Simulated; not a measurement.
# Sr4Mo2Mg2O12, revPBE +U: a self-consistent calculation at fixed positions

Program: an electronic-structure code (development build), plane waves with its own PAW datasets. The cell is disordered. It was generated, and needn't be a real material.

## Input

Lengths are in Å, energies in eV and positions fractional. Keys for the starting density, mixing and convergence are left out.

```yaml
crystal:
  lattice:
    - [5.29972, 0.639965, -3.694212]
    - [-0.081433, 7.373732, 0.659721]
    - [1.088663, 0.865772, 5.721361]
  atoms:
    - { symbol: Sr, position: [0.032536, 0.863883, 0.021797] }
    - { symbol: Sr, position: [0.653663, 0.352019, 0.781126] }
    - { symbol: Sr, position: [0.150646, 0.264368, 0.796633] }
    - { symbol: Sr, position: [0.855246, 0.704213, 0.458062] }
    - { symbol: Mo, position: [0.063619, 0.215488, 0.26526], spin: 2.0 }
    - { symbol: Mo, position: [0.425855, 0.5629, 0.232825], spin: -2.0 }
    - { symbol: Mg, position: [0.600665, 0.074183, 0.190106] }
    - { symbol: Mg, position: [0.33555, 0.691665, 0.599535] }
    - { symbol: O, position: [0.590307, 0.903406, 0.638164] }
    - { symbol: O, position: [0.592084, 0.012285, 0.854336] }
    - { symbol: O, position: [0.989743, 0.541057, 0.005996] }
    - { symbol: O, position: [0.383257, 0.149988, 0.601676] }
    - { symbol: O, position: [0.26444, 0.407761, 0.459945] }
    - { symbol: O, position: [0.475673, 0.846333, 0.360909] }
    - { symbol: O, position: [0.827229, 0.20386, 0.449058] }
    - { symbol: O, position: [0.673891, 0.376877, 0.195163] }
    - { symbol: O, position: [0.170341, 0.576469, 0.86152] }
    - { symbol: O, position: [0.589298, 0.671459, 0.964917] }
    - { symbol: O, position: [0.028176, 0.991358, 0.557443] }
    - { symbol: O, position: [0.366587, 0.953683, 0.924238] }
kpoints:
  mp_grid: { grid: [3, 3, 4], shift: [0.5, 0.0, 0.5] }
magnetization:
  spin_polarized: true
scf:
  occupations: { method: fermi_dirac }
hamiltonian:
  pseudopotentials: { kind: paw }
  xc: revpbe
  hubbard:
    projectors: all-electron-ortho-atomic
    sites: [{ species: Mo, l: d, u_eff: 1.9 }]
basis:
  ecutwfc: 420
```

## Result

- Free energy: -34767.1258 eV per cell, -1738.3563 eV per atom (its zero depends on the PAW datasets)
- Energy extrapolated to zero smearing: -34767.0245 eV per cell
- Valence electrons: 160
- k-points at the start of the run: 18
- Spin: collinear
- Total spin moment of the cell: about -0.3 μB

Electrons near each atom are the smooth valence density's integral over a sphere (radii in Å: Sr 1.40, Mo 1.40, Mg 1.40, O 0.95). The spheres may overlap, only waves up to 11 Å⁻¹ are summed, and the values aren't ionic charges. The spin moments are the program's own, from other spheres that don't overlap.

| Atom | Electrons | Spin moment, μB |
|---|---|---|
| Sr 1 | 8.18 | -0.01 |
| Sr 2 | 8.32 | -0.02 |
| Sr 3 | 8.36 | 0.05 |
| Sr 4 | 8.24 | -0.04 |
| Mo 5 | 12.59 | 1.86 |
| Mo 6 | 12.61 | -1.80 |
| Mg 7 | 9.35 | 0.00 |
| Mg 8 | 9.26 | -0.02 |
| O 9 | 5.53 | 0.05 |
| O 10 | 5.59 | -0.19 |
| O 11 | 5.52 | -0.24 |
| O 12 | 5.58 | 0.11 |
| O 13 | 5.66 | 0.07 |
| O 14 | 5.65 | 0.01 |
| O 15 | 5.63 | 0.04 |
| O 16 | 5.59 | 0.01 |
| O 17 | 5.67 | -0.13 |
| O 18 | 5.53 | 0.07 |
| O 19 | 5.57 | 0.01 |
| O 20 | 5.56 | -0.21 |

Long-wave Fourier components of the smooth valence density, as its integral over the cell times exp(-iG·r), in electrons:

| h k l | d, Å | Re | Im |
|---|---|---|---|
| 0 1 0 | 7.130 | 1.14 | -2.10 |
| 1 0 0 | 5.923 | -13.0 | -8.54 |
| 0 0 1 | 5.231 | -2.48 | -4.86 |
| 1 0 -1 | 5.081 | -7.08 | 4.55 |
| 1 1 0 | 4.914 | 1.37 | -4.27 |
| 0 1 1 | 4.885 | -9.74 | 8.63 |
| 1 -1 -1 | 4.435 | -20.3 | -3.39 |
| 1 -1 0 | 4.267 | -6.08 | 19.4 |
| 1 1 -1 | 3.894 | 1.63 | 11.7 |
| 0 1 -1 | 3.765 | 1.43 | -2.02 |
| 0 2 0 | 3.565 | -1.07 | -9.54 |
| 0 2 1 | 3.398 | 9.53 | 0.86 |
| 1 1 1 | 3.334 | -7.99 | -9.26 |
| 1 0 1 | 3.308 | 7.81 | 3.60 |

This state isn't known to be the ground state.
